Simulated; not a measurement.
# Mn2S4, PBE with spin-orbit coupling: a self-consistent calculation at fixed positions

Program: an electronic-structure code (development build), plane waves with its own PAW datasets. The cell is a known structure type with other elements put in, at an estimated volume. It was generated, and needn't be a real material.

## Input

Lengths are in Å, energies in eV and positions fractional. Keys for the starting density, mixing and convergence are left out.

```yaml
crystal:
  lattice:
    - [1.547659, -2.680623, 0.0]
    - [-3.095318, 1.787076, 11.969868]
    - [-1.547659, -2.680623, 0.0]
  atoms:
    - { symbol: Mn, position: [0.0, 0.0, 0.0], spin: 4.5, spin_axis: [-0.5, -0.86603, 0.0] }
    - { symbol: Mn, position: [0.0, 0.5, 0.0], spin: -4.5, spin_axis: [-0.5, -0.86603, 0.0] }
    - { symbol: S, position: [0.5, 0.375, 0.75] }
    - { symbol: S, position: [0.5, 0.875, 0.75] }
    - { symbol: S, position: [0.834, 0.1255, 0.583] }
    - { symbol: S, position: [0.834, 0.6255, 0.583] }
kpoints:
  mp_grid: { grid: [7, 2, 7], shift: [0.0, 0.0, 0.0] }
magnetization:
  noncollinear: true
  spin_orbit: true
scf:
  occupations: { method: fermi_dirac }
hamiltonian:
  pseudopotentials: { kind: paw_fr }
  xc: pbe
basis:
  ecutwfc: 420
```

## Result

- Free energy: -11408.8237 eV per cell, -1901.4706 eV per atom (its zero depends on the PAW datasets)
- Energy extrapolated to zero smearing: -11408.7686 eV per cell
- Valence electrons: 54
- k-points at the start of the run: 98
- Spin: spinor wavefunctions
- Total spin moment of the cell: about (-1.0, -1.8, 0.3) μB

Electrons near each atom are the smooth valence density's integral over a sphere (radii in Å: Mn 1.40, S 1.32). The spheres may overlap, only waves up to 11 Å⁻¹ are summed, and the values aren't ionic charges. The spin moments are the program's own, under a smooth weight round each atom that overlaps its neighbours', so an atom can show some of a neighbour's spin and they needn't add up to the total.

| Atom | Electrons | Spin moment (x, y, z), μB |
|---|---|---|
| Mn 1 | 14.97 | -0.58, -1.01, 0.19 |
| Mn 2 | 14.97 | -0.58, -1.01, 0.19 |
| S 3 | 5.32 | 0.03, 0.05, -0.01 |
| S 4 | 5.32 | 0.03, 0.05, -0.01 |
| S 5 | 5.31 | 0.03, 0.05, -0.01 |
| S 6 | 5.31 | 0.03, 0.05, -0.01 |

Long-wave Fourier components of the smooth valence density, as its integral over the cell times exp(-iG·r), in electrons:

| h k l | d, Å | Re | Im |
|---|---|---|---|
| 0 2 0 | 5.985 | 26.8 | 0.00 |
| 0 4 0 | 2.993 | 10.6 | 0.06 |
| 0 0 1 | 2.651 | 15.6 | 6.12 |
| 1 -2 0 | 2.651 | 15.6 | 6.12 |
| 1 0 1 | 2.651 | 15.6 | -6.12 |
| 1 0 0 | 2.569 | 16.8 | 3.27 |
| 0 2 1 | 2.569 | 16.8 | 3.27 |
| 1 -2 1 | 2.569 | 16.8 | -3.27 |
| 1 2 1 | 2.301 | 18.4 | 2.41 |
| 0 2 -1 | 2.301 | 18.4 | 2.41 |
| 1 -4 0 | 2.301 | 18.4 | -2.41 |
| 1 2 0 | 2.148 | 17.8 | -3.27 |
| 0 4 1 | 2.148 | 17.8 | -3.27 |
| 1 -4 1 | 2.148 | 17.8 | 3.27 |

This state isn't known to be the ground state.
